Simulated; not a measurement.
# Al2Ag2, a composed functional: a self-consistent calculation at fixed positions

Program: an electronic-structure code (development build), plane waves with its own PAW datasets. The cell is strained, with displaced atoms. It was generated, and needn't be a real material.

## Input

Lengths are in Å, energies in eV and positions fractional. Keys for the starting density, mixing and convergence are left out.

```yaml
crystal:
  lattice:
    - [3.018834, -0.021128, 0.03773]
    - [-1.527715, 2.580458, -0.001265]
    - [-1.401884, 0.928402, 9.047521]
  atoms:
    - { symbol: Al, position: [0.322436, 0.607018, 0.126171] }
    - { symbol: Al, position: [0.644266, 0.398085, 0.885479] }
    - { symbol: Ag, position: [0.878925, 0.102877, 0.633316] }
    - { symbol: Ag, position: [0.152168, 0.870035, 0.37496] }
kpoints:
  mp_grid: { grid: [7, 7, 2], shift: [0.5, 0.5, 0.0] }
magnetization:
  spin_polarized: false
scf:
  occupations: { method: fermi_dirac }
  lower_state_search: "off"
hamiltonian:
  pseudopotentials: { kind: paw }
  xc: { exchange: r2scan, correlation: pbe }
basis:
  ecutwfc: 500
```

## Result

- Free energy: -16287.7498 eV per cell, -4071.9374 eV per atom (its zero depends on the PAW datasets)
- Energy extrapolated to zero smearing: -16287.7288 eV per cell
- Valence electrons: 44
- k-points at the start of the run: 50
- Spin: not polarised

Electrons near each atom are the smooth valence density's integral over a sphere (radii in Å: Al 1.40, Ag 1.40). The spheres may overlap, only waves up to 11 Å⁻¹ are summed, and the values aren't ionic charges.

| Atom | Electrons |
|---|---|
| Al 1 | 2.02 |
| Al 2 | 2.01 |
| Ag 3 | 18.09 |
| Ag 4 | 18.10 |

Long-wave Fourier components of the smooth valence density, as its integral over the cell times exp(-iG·r), in electrons:

| h k l | d, Å | Re | Im |
|---|---|---|---|
| 0 0 1 | 9.058 | -21.2 | 0.51 |
| 0 0 2 | 4.529 | -1.45 | 0.07 |
| 0 0 3 | 3.019 | 18.7 | -1.44 |
| 1 -1 -1 | 2.603 | 16.2 | -2.64 |
| 1 0 0 | 2.582 | 14.4 | -1.44 |
| 1 -1 0 | 2.579 | -0.45 | 0.07 |
| 0 1 0 | 2.555 | 16.2 | 1.41 |
| 0 1 1 | 2.531 | -0.64 | -0.03 |
| 1 0 -1 | 2.527 | 2.25 | -0.15 |
| 1 0 1 | 2.440 | -21.0 | 2.60 |
| 1 -1 -2 | 2.432 | -20.9 | 2.73 |
| 0 1 -1 | 2.392 | -20.5 | -2.29 |
| 1 -1 1 | 2.373 | -14.4 | 3.04 |
| 0 1 2 | 2.336 | -14.3 | -0.48 |

This state isn't known to be the ground state.
